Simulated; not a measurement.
# Ge8O15, r2SCAN: a self-consistent calculation at fixed positions

Program: an electronic-structure code (development build), plane waves with its own PAW datasets. The cell is a crystal's, with a point defect. It was generated, and needn't be a real material.

## Input

Lengths are in Å, energies in eV and positions fractional. Keys for the starting density, mixing and convergence are left out.

```yaml
crystal:
  lattice:
    - [4.37748869, 4.37748869, 0.0]
    - [-4.37748869, 4.37748869, 0.0]
    - [0.0, 0.0, 5.77828507]
  atoms:
    - { symbol: Ge, position: [0.0, 0.001876461, 0.002393445], spin: 0.44 }
    - { symbol: Ge, position: [0.0, 0.001876461, 0.497606555], spin: 0.44 }
    - { symbol: Ge, position: [0.5, 0.5, 0.0], spin: 0.6 }
    - { symbol: Ge, position: [0.5, 0.5, 0.5], spin: 0.6 }
    - { symbol: Ge, position: [0.5, 0.0, 0.25], spin: 0.6 }
    - { symbol: Ge, position: [0.5, 0.0, 0.75], spin: 0.6 }
    - { symbol: Ge, position: [0.0, 0.5, 0.25], spin: 0.6 }
    - { symbol: Ge, position: [0.0, 0.497082493, 0.75], spin: 0.44 }
    - { symbol: O, position: [0.304, 0.0, 0.0], spin: 0.6 }
    - { symbol: O, position: [0.304, 0.0, 0.5], spin: 0.6 }
    - { symbol: O, position: [0.804, 0.5, 0.0], spin: 0.6 }
    - { symbol: O, position: [0.804, 0.5, 0.5], spin: 0.6 }
    - { symbol: O, position: [0.696, 0.0, 0.0], spin: 0.6 }
    - { symbol: O, position: [0.696, 0.0, 0.5], spin: 0.6 }
    - { symbol: O, position: [0.196, 0.5, 0.0], spin: 0.6 }
    - { symbol: O, position: [0.196, 0.5, 0.5], spin: 0.6 }
    - { symbol: O, position: [0.5, 0.696, 0.25], spin: 0.6 }
    - { symbol: O, position: [0.5, 0.696, 0.75], spin: 0.6 }
    - { symbol: O, position: [0.0, 0.196, 0.25], spin: 0.6 }
    - { symbol: O, position: [0.0, 0.196, 0.75], spin: 0.6 }
    - { symbol: O, position: [0.5, 0.304, 0.25], spin: 0.6 }
    - { symbol: O, position: [0.5, 0.304, 0.75], spin: 0.6 }
    - { symbol: O, position: [0.0, 0.804, 0.25], spin: 0.6 }
kpoints:
  mp_grid: { grid: [3, 3, 3], shift: [0.0, 0.0, 0.0] }
magnetization:
  spin_polarized: true
scf:
  occupations: { method: gaussian, width: 0.0608 }
  lower_state_search: "off"
hamiltonian:
  pseudopotentials: { kind: paw }
  xc: r2scan
basis:
  ecutwfc: 500
total_charge: 1
```

## Result

- Free energy: -42962.5735 eV per cell, -1867.9380 eV per atom (its zero depends on the PAW datasets)
- Valence electrons: 201
- Spin: collinear

Electrons near each atom are the smooth valence density's integral over a sphere (radii in Å: Ge 1.40, O 0.95). The spheres may overlap, only waves up to 11 Å⁻¹ are summed, and the values aren't ionic charges. The spin moments are the program's own, from other spheres that don't overlap.

| Atom | Electrons | Spin moment, μB |
|---|---|---|
| Ge 1 | 14.10 | 0.03 |
| Ge 2 | 14.10 | 0.03 |
| Ge 3 | 14.44 | 0.00 |
| Ge 4 | 14.44 | 0.00 |
| Ge 5 | 14.43 | 0.00 |
| Ge 6 | 14.44 | 0.00 |
| Ge 7 | 14.44 | 0.00 |
| Ge 8 | 14.08 | 0.02 |
| O 9 | 5.84 | 0.03 |
| O 10 | 5.84 | 0.03 |
| O 11 | 5.84 | 0.03 |
| O 12 | 5.84 | 0.03 |
| O 13 | 5.84 | 0.03 |
| O 14 | 5.84 | 0.03 |
| O 15 | 5.84 | 0.03 |
| O 16 | 5.84 | 0.03 |
| O 17 | 5.86 | 0.00 |
| O 18 | 5.86 | 0.00 |
| O 19 | 5.87 | 0.00 |
| O 20 | 5.83 | 0.07 |
| O 21 | 5.85 | 0.02 |
| O 22 | 5.86 | 0.00 |
| O 23 | 5.84 | 0.03 |

Long-wave Fourier components of the smooth valence density, as its integral over the cell times exp(-iG·r), in electrons:

| h k l | d, Å | Re | Im |
|---|---|---|---|
| 0 1 0 | 6.191 | -1.88 | -5.85 |
| 1 0 0 | 6.191 | -5.73 | 0.00 |
| 0 0 1 | 5.778 | 0.00 | -5.99 |
| 1 1 0 | 4.378 | -1.72 | -5.47 |
| 1 -1 0 | 4.378 | -1.72 | 5.47 |
| 0 1 1 | 4.224 | 5.17 | -2.08 |
| 0 1 -1 | 4.224 | -5.17 | 2.08 |
| 1 0 1 | 4.224 | 0.00 | -5.62 |
| 1 0 -1 | 4.224 | 0.00 | 5.62 |
| 1 1 1 | 3.489 | 4.76 | -1.93 |
| 1 1 -1 | 3.489 | -4.76 | 1.93 |
| 1 -1 1 | 3.489 | -4.76 | -1.93 |
| 1 -1 -1 | 3.489 | 4.76 | 1.93 |
| 0 2 0 | 3.095 | 88.1 | -3.02 |

This state isn't known to be the ground state.
